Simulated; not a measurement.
# Ti6S8, r2SCAN: a self-consistent calculation at fixed positions

Program: an electronic-structure code (development build), plane waves with its own PAW datasets. The cell is a known structure type with other elements put in, at an estimated volume. It was generated, and needn't be a real material.

## Input

Lengths are in Å, energies in eV and positions fractional. Keys for the starting density, mixing and convergence are left out.

```yaml
crystal:
  lattice:
    - [4.49472, 2.595024, 3.51918]
    - [-4.49472, 2.595024, 3.51918]
    - [0.0, -5.190058, 3.51918]
  atoms:
    - { symbol: Ti, position: [0.223, 0.4129, 0.5461] }
    - { symbol: Ti, position: [0.5461, 0.223, 0.4129] }
    - { symbol: Ti, position: [0.4129, 0.5461, 0.223] }
    - { symbol: Ti, position: [0.777, 0.5871, 0.4539] }
    - { symbol: Ti, position: [0.4539, 0.777, 0.5871] }
    - { symbol: Ti, position: [0.5871, 0.4539, 0.777] }
    - { symbol: S, position: [0.3792, 0.1274, 0.7447] }
    - { symbol: S, position: [0.7447, 0.3792, 0.1274] }
    - { symbol: S, position: [0.1274, 0.7447, 0.3792] }
    - { symbol: S, position: [0.6208, 0.8726, 0.2553] }
    - { symbol: S, position: [0.2553, 0.6208, 0.8726] }
    - { symbol: S, position: [0.8726, 0.2553, 0.6208] }
    - { symbol: S, position: [0.2137, 0.2137, 0.2137] }
    - { symbol: S, position: [0.7863, 0.7863, 0.7863] }
kpoints:
  mp_grid: { grid: [3, 3, 3], shift: [0.5, 0.5, 0.5] }
magnetization:
  spin_polarized: false
scf:
  occupations: { method: methfessel_paxton, width: 0.0192 }
  lower_state_search: "off"
hamiltonian:
  pseudopotentials: { kind: paw }
  xc: r2scan
basis:
  ecutwfc: 500
```

## Result

- Free energy: -22288.0119 eV per cell, -1592.0008 eV per atom (its zero depends on the PAW datasets)
- Energy extrapolated to zero smearing: -22288.0119 eV per cell
- Valence electrons: 120
- k-points at the start of the run: 6
- Spin: not polarised

Electrons near each atom are the smooth valence density's integral over a sphere (radii in Å: Ti 1.40, S 1.32). The spheres may overlap, only waves up to 11 Å⁻¹ are summed, and the values aren't ionic charges.

| Atom | Electrons |
|---|---|
| Ti 1 | 11.45 |
| Ti 2 | 11.45 |
| Ti 3 | 11.45 |
| Ti 4 | 11.45 |
| Ti 5 | 11.45 |
| Ti 6 | 11.45 |
| S 7 | 5.51 |
| S 8 | 5.51 |
| S 9 | 5.51 |
| S 10 | 5.51 |
| S 11 | 5.51 |
| S 12 | 5.51 |
| S 13 | 5.42 |
| S 14 | 5.42 |

Long-wave Fourier components of the smooth valence density, as its integral over the cell times exp(-iG·r), in electrons:

| h k l | d, Å | Re | Im |
|---|---|---|---|
| 0 0 1 | 6.266 | -32.7 | 0.00 |
| 0 1 0 | 6.266 | -32.7 | 0.00 |
| 1 0 0 | 6.266 | -32.7 | 0.00 |
| 0 1 -1 | 4.495 | 7.87 | 0.00 |
| 1 0 -1 | 4.495 | 7.87 | 0.00 |
| 1 -1 0 | 4.495 | 7.87 | 0.00 |
| 1 1 0 | 4.369 | 3.99 | 0.00 |
| 0 1 1 | 4.369 | 3.99 | 0.00 |
| 1 0 1 | 4.369 | 3.99 | 0.00 |
| 1 1 -1 | 3.652 | 4.18 | 0.00 |
| 1 -1 1 | 3.652 | 4.18 | 0.00 |
| 1 -1 -1 | 3.652 | 4.18 | 0.00 |
| 1 1 1 | 3.519 | 15.8 | 0.00 |
| 0 0 2 | 3.133 | -5.10 | 0.00 |

This state isn't known to be the ground state.
